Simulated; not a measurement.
# Mn2Al4S8, a composed functional: a self-consistent calculation at fixed positions

Program: an electronic-structure code (development build), plane waves with its own PAW datasets. The cell is a known structure type with other elements put in, then strained and with its atoms displaced. It was generated, and needn't be a real material.

## Input

Lengths are in Å, energies in eV and positions fractional. Keys for the starting density, mixing and convergence are left out.

```yaml
crystal:
  lattice:
    - [-0.064599, 5.160492, 5.152363]
    - [5.075511, 0.055336, 5.032428]
    - [5.114915, 5.079961, 0.015932]
  atoms:
    - { symbol: Mn, position: [0.01068, 0.981579, 0.007114] }
    - { symbol: Mn, position: [0.252623, 0.264541, 0.214908] }
    - { symbol: Al, position: [0.631813, 0.629456, 0.631354] }
    - { symbol: Al, position: [0.133699, 0.613207, 0.626897] }
    - { symbol: Al, position: [0.629197, 0.63276, 0.133563] }
    - { symbol: Al, position: [0.625532, 0.13127, 0.644837] }
    - { symbol: S, position: [0.356917, 0.377732, 0.397896] }
    - { symbol: S, position: [0.427112, 0.838861, 0.863271] }
    - { symbol: S, position: [0.405951, 0.402144, 0.813607] }
    - { symbol: S, position: [0.875356, 0.390262, 0.862735] }
    - { symbol: S, position: [0.850636, 0.396463, 0.373489] }
    - { symbol: S, position: [0.850666, 0.875025, 0.874788] }
    - { symbol: S, position: [0.38848, 0.825039, 0.399996] }
    - { symbol: S, position: [0.839186, 0.853164, 0.399127] }
kpoints:
  mp_grid: { grid: [3, 3, 3], shift: [0.0, 0.0, 0.5] }
magnetization:
  spin_polarized: false
scf:
  occupations: { method: cold, width: 0.0612 }
  lower_state_search: "off"
hamiltonian:
  pseudopotentials: { kind: paw }
  xc:
    exchange: { pbe: { weight: 1.0, kappa: 1.079, mu: 0.2613 } }
    correlation: pbesol
basis:
  ecutwfc: 420
```

## Result

- Free energy: -17358.8650 eV per cell, -1239.9189 eV per atom (its zero depends on the PAW datasets)
- Energy extrapolated to zero smearing: -17358.8648 eV per cell
- Valence electrons: 90
- k-points at the start of the run: 14
- Spin: not polarised

Electrons near each atom are the smooth valence density's integral over a sphere (radii in Å: Mn 1.40, Al 1.40, S 1.32). The spheres may overlap, only waves up to 11 Å⁻¹ are summed, and the values aren't ionic charges.

| Atom | Electrons |
|---|---|
| Mn 1 | 14.32 |
| Mn 2 | 14.23 |
| Al 3 | 2.61 |
| Al 4 | 2.18 |
| Al 5 | 2.23 |
| Al 6 | 2.20 |
| S 7 | 5.39 |
| S 8 | 5.50 |
| S 9 | 5.61 |
| S 10 | 5.43 |
| S 11 | 5.46 |
| S 12 | 5.49 |
| S 13 | 5.48 |
| S 14 | 5.49 |

Long-wave Fourier components of the smooth valence density, as its integral over the cell times exp(-iG·r), in electrons:

| h k l | d, Å | Re | Im |
|---|---|---|---|
| 1 0 0 | 5.993 | 7.10 | -7.91 |
| 1 1 1 | 5.893 | 8.53 | 10.4 |
| 0 0 1 | 5.867 | 10.2 | -7.72 |
| 0 1 0 | 5.807 | 5.42 | -5.64 |
| 0 1 1 | 5.127 | 1.99 | -0.87 |
| 1 0 1 | 5.091 | 1.07 | -3.88 |
| 1 1 0 | 5.082 | -1.06 | 1.51 |
| 1 0 -1 | 3.647 | 23.5 | 0.12 |
| 2 1 1 | 3.646 | 22.9 | 0.35 |
| 1 -1 0 | 3.621 | 23.5 | 2.02 |
| 1 1 2 | 3.604 | 22.5 | 2.08 |
| 1 2 1 | 3.573 | 22.6 | 1.63 |
| 0 1 -1 | 3.550 | 22.9 | -1.36 |
| 1 -1 -1 | 3.116 | 12.6 | 9.32 |

This state isn't known to be the ground state.
